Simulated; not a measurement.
# RbO2Yb, a composed functional: a self-consistent calculation at fixed positions

Program: an electronic-structure code (development build), plane waves with its own PAW datasets. The cell is strained, with displaced atoms. It was generated, and needn't be a real material.

## Input

Lengths are in Å, energies in eV and positions fractional. Keys for the starting density, mixing and convergence are left out.

```yaml
crystal:
  lattice:
    - [1.749368, 3.000822, -0.001069]
    - [-1.779419, 3.018172, -0.001508]
    - [0.010842, -2.00913, 6.600288]
  atoms:
    - { symbol: Rb, position: [0.944602, 0.048533, 0.00807] }
    - { symbol: O, position: [0.081361, 0.25886, 0.62053] }
    - { symbol: O, position: [0.696444, 0.803962, 0.339248] }
    - { symbol: Yb, position: [0.462543, 0.477995, 0.467177] }
kpoints:
  mp_grid: { grid: [6, 6, 3], shift: [0.0, 0.0, 0.0] }
magnetization:
  spin_polarized: false
scf:
  occupations: { method: gaussian, width: 0.1182 }
  lower_state_search: "off"
hamiltonian:
  pseudopotentials: { kind: paw }
  xc: { exchange: { slater: 0.25, b88: 0.75 }, correlation: pbe }
basis:
  ecutwfc: 420
```

## Result

- Free energy: -18113.5814 eV per cell, -4528.3953 eV per atom (its zero depends on the PAW datasets)
- Energy extrapolated to zero smearing: -18113.5455 eV per cell
- Valence electrons: 45
- k-points at the start of the run: 56
- Spin: not polarised

Electrons near each atom are the smooth valence density's integral over a sphere (radii in Å: Rb 1.40, O 0.95, Yb 1.40). The spheres may overlap, only waves up to 11 Å⁻¹ are summed, and the values aren't ionic charges.

| Atom | Electrons |
|---|---|
| Rb 1 | 7.49 |
| O 2 | 5.65 |
| O 3 | 5.70 |
| Yb 4 | 22.48 |

Long-wave Fourier components of the smooth valence density, as its integral over the cell times exp(-iG·r), in electrons:

| h k l | d, Å | Re | Im |
|---|---|---|---|
| 0 0 1 | 6.599 | -21.3 | -5.73 |
| 0 0 2 | 3.300 | 18.5 | 5.98 |
| 0 1 0 | 3.021 | -11.0 | -3.76 |
| 1 0 0 | 2.996 | -9.49 | -0.31 |
| 1 1 -1 | 2.976 | -10.4 | -1.74 |
| 0 1 -1 | 2.922 | 12.7 | 0.33 |
| 1 0 -1 | 2.898 | 12.6 | -2.57 |
| 1 1 0 | 2.879 | 12.0 | 2.27 |
| 0 1 1 | 2.600 | 22.8 | 3.47 |
| 1 0 1 | 2.585 | 19.4 | 10.4 |
| 1 1 -2 | 2.572 | 23.2 | 1.19 |
| 0 1 -2 | 2.421 | -4.30 | 0.12 |
| 1 0 -2 | 2.407 | -5.49 | 6.48 |
| 1 1 1 | 2.395 | -3.21 | -3.62 |

This state isn't known to be the ground state.
